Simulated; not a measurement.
# Rh, PBE: a self-consistent calculation at fixed positions

Program: an electronic-structure code (development build), plane waves with its own PAW datasets. The system is an isolated atom, molecule or cluster in a periodic box.

## Input

Lengths are in Å, energies in eV and positions fractional. Keys for the starting density, mixing and convergence are left out.

```yaml
crystal:
  lattice:
    - [7.108895, 0.0, 0.0]
    - [0.0, 5.941213, 0.0]
    - [0.0, 0.0, 6.863123]
  atoms:
    - { symbol: Rh, position: [0.742205, 0.100593, 0.908169] }
kpoints:
  mp_grid: { grid: [1, 1, 1], shift: [0.0, 0.0, 0.0] }
magnetization:
  spin_polarized: false
scf:
  occupations: { method: fermi_dirac }
  lower_state_search: "off"
hamiltonian:
  pseudopotentials: { kind: paw }
  xc: pbe
basis:
  ecutwfc: 420
```

## Result

- Free energy: -6396.9933 eV per cell, -6396.9933 eV per atom (its zero depends on the PAW datasets)
- Energy extrapolated to zero smearing: -6396.7602 eV per cell
- Valence electrons: 17
- k-points at the start of the run: 1
- Spin: not polarised

Electrons near each atom are the smooth valence density's integral over a sphere (radii in Å: Rh 1.40). The spheres may overlap, only waves up to 11 Å⁻¹ are summed, and the values aren't ionic charges.

| Atom | Electrons |
|---|---|
| Rh 1 | 15.73 |

Long-wave Fourier components of the smooth valence density, as its integral over the cell times exp(-iG·r), in electrons:

| h k l | d, Å | Re | Im |
|---|---|---|---|
| 1 0 0 | 7.109 | -0.76 | 15.5 |
| 0 0 1 | 6.863 | 12.9 | 8.40 |
| 0 1 0 | 5.941 | 12.0 | -8.80 |
| 1 0 1 | 4.938 | -8.30 | 11.5 |
| 1 0 -1 | 4.938 | 7.13 | 12.2 |
| 1 1 0 | 4.559 | 7.55 | 11.5 |
| 1 -1 0 | 4.559 | -8.64 | 10.7 |
| 0 1 1 | 4.492 | 13.6 | -0.75 |
| 0 1 -1 | 4.492 | 4.83 | -12.8 |
| 1 1 1 | 3.797 | 0.08 | 12.6 |
| 1 1 -1 | 3.797 | 11.6 | 5.04 |
| 1 -1 1 | 3.797 | -12.0 | 3.89 |
| 1 -1 -1 | 3.797 | -1.31 | 12.6 |
| 2 0 0 | 3.554 | -12.2 | -1.19 |

This state isn't known to be the ground state.
